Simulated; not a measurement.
# ZrRb2Cl6, PBE: a self-consistent calculation at fixed positions

Program: an electronic-structure code (development build), plane waves with its own PAW datasets. The cell is a known structure type with other elements put in, at an estimated volume. It was generated, and needn't be a real material.

## Input

Lengths are in Å, energies in eV and positions fractional. Keys for the starting density, mixing and convergence are left out.

```yaml
crystal:
  lattice:
    - [0.0, 5.003589, 5.003589]
    - [5.003589, 0.0, 5.003589]
    - [5.003589, 5.003589, 0.0]
  atoms:
    - { symbol: Zr, position: [0.5, 0.5, 0.5] }
    - { symbol: Rb, position: [0.75, 0.75, 0.75] }
    - { symbol: Rb, position: [0.25, 0.25, 0.25] }
    - { symbol: Cl, position: [0.25833, 0.74167, 0.74167] }
    - { symbol: Cl, position: [0.74167, 0.25833, 0.74167] }
    - { symbol: Cl, position: [0.74167, 0.25833, 0.25833] }
    - { symbol: Cl, position: [0.25833, 0.74167, 0.25833] }
    - { symbol: Cl, position: [0.74167, 0.74167, 0.25833] }
    - { symbol: Cl, position: [0.25833, 0.25833, 0.74167] }
kpoints:
  mp_grid: { grid: [3, 3, 3], shift: [0.0, 0.0, 0.0] }
magnetization:
  spin_polarized: false
scf:
  occupations: { method: fermi_dirac }
  lower_state_search: "off"
hamiltonian:
  pseudopotentials: { kind: paw }
  xc: pbe
basis:
  ecutwfc: 420
```

## Result

- Free energy: -17213.0661 eV per cell, -1912.5629 eV per atom (its zero depends on the PAW datasets)
- Energy extrapolated to zero smearing: -17213.0661 eV per cell
- Valence electrons: 72
- k-points at the start of the run: 4
- Spin: not polarised

Electrons near each atom are the smooth valence density's integral over a sphere (radii in Å: Zr 1.40, Rb 1.40, Cl 1.28). The spheres may overlap, only waves up to 11 Å⁻¹ are summed, and the values aren't ionic charges.

| Atom | Electrons |
|---|---|
| Zr 1 | 10.17 |
| Rb 2 | 7.44 |
| Rb 3 | 7.44 |
| Cl 4 | 6.27 |
| Cl 5 | 6.27 |
| Cl 6 | 6.27 |
| Cl 7 | 6.27 |
| Cl 8 | 6.27 |
| Cl 9 | 6.27 |

Long-wave Fourier components of the smooth valence density, as its integral over the cell times exp(-iG·r), in electrons:

| h k l | d, Å | Re | Im |
|---|---|---|---|
| 0 1 0 | 5.778 | -11.3 | 0.00 |
| 1 0 0 | 5.778 | -11.3 | 0.00 |
| 1 1 1 | 5.778 | -11.3 | 0.00 |
| 0 0 1 | 5.778 | -11.3 | 0.00 |
| 0 1 1 | 5.004 | 6.99 | 0.00 |
| 1 0 1 | 5.004 | 6.99 | 0.00 |
| 1 1 0 | 5.004 | 6.99 | 0.00 |
| 1 -1 0 | 3.538 | 8.33 | 0.00 |
| 1 2 1 | 3.538 | 8.33 | 0.00 |
| 2 1 1 | 3.538 | 8.33 | 0.00 |
| 0 1 -1 | 3.538 | 8.33 | 0.00 |
| 1 0 -1 | 3.538 | 8.33 | 0.00 |
| 1 1 2 | 3.538 | 8.33 | 0.00 |
| 0 2 1 | 3.017 | -5.45 | 0.00 |

This state isn't known to be the ground state.
